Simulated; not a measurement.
# Co2TaGa, a composed functional: a self-consistent calculation at fixed positions

Program: an electronic-structure code (development build), plane waves with its own PAW datasets. The cell is strained, with displaced atoms. It was generated, and needn't be a real material.

## Input

Lengths are in Å, energies in eV and positions fractional. Keys for the starting density, mixing and convergence are left out.

```yaml
crystal:
  lattice:
    - [-0.045818, 2.734077, 2.945922]
    - [2.889769, -0.066942, 2.967046]
    - [2.88864, 2.754072, -0.065812]
  atoms:
    - { symbol: Co, position: [0.225635, 0.258777, 0.255271], spin: 3.0 }
    - { symbol: Co, position: [0.731115, 0.736209, 0.792024], spin: -3.0 }
    - { symbol: Ta, position: [0.478587, 0.521492, 0.495076], spin: 0.0 }
    - { symbol: Ga, position: [0.046065, 0.010302, 0.977735], spin: 0.0 }
kpoints:
  mp_grid: { grid: [5, 5, 5], shift: [0, 0, 0] }
magnetization:
  spin_polarized: true
scf:
  occupations: { method: fermi_dirac, width: 0.1024 }
hamiltonian:
  pseudopotentials: { kind: paw }
  xc:
    exchange: pbe
    correlation: pbe
    exx: { coeff: 0.487, omega: 0.303 }
basis:
  ecutwfc: 420
```

## Result

- Free energy: -23963.9133 eV per cell, -5990.9783 eV per atom (its zero depends on the PAW datasets)
- Energy extrapolated to zero smearing: -23963.8952 eV per cell
- Valence electrons: 60
- k-points at the start of the run: 63
- Spin: collinear
- Total spin moment of the cell: about 2.3 μB

Electrons near each atom are the smooth valence density's integral over a sphere (radii in Å: Co 1.39, Ta 1.40, Ga 1.40). The spheres may overlap, only waves up to 11 Å⁻¹ are summed, and the values aren't ionic charges. The spin moments are the program's own, from other spheres that don't overlap.

| Atom | Electrons | Spin moment, μB |
|---|---|---|
| Co 1 | 17.35 | 1.64 |
| Co 2 | 17.35 | 1.63 |
| Ta 3 | 11.57 | -0.34 |
| Ga 4 | 12.77 | -0.01 |

Long-wave Fourier components of the smooth valence density, as the integral over the cell of the density times exp(-iG·r), in electrons:

| h k l | d, Å | Re | Im |
|---|---|---|---|
| 0 1 0 | 3.372 | 0.43 | 0.36 |
| 0 0 1 | 3.366 | 5.27 | 0.64 |
| 1 0 0 | 3.337 | 2.44 | -3.70 |
| 1 1 1 | 3.267 | 0.53 | -2.27 |
| 1 1 0 | 2.988 | -9.94 | -7.03 |
| 0 1 1 | 2.912 | -9.51 | 3.33 |
| 1 0 1 | 2.776 | -9.66 | -0.01 |
| 1 0 -1 | 2.102 | 29.3 | 2.97 |
| 1 2 1 | 2.069 | 30.2 | -1.97 |
| 0 1 -1 | 2.065 | 29.6 | 1.15 |
| 1 -1 0 | 2.026 | 29.3 | 1.67 |
| 2 1 1 | 2.004 | 28.4 | -0.15 |
| 1 1 2 | 1.993 | 28.8 | -3.04 |
| 1 1 -1 | 1.805 | 0.13 | -3.84 |

This state isn't known to be the ground state.
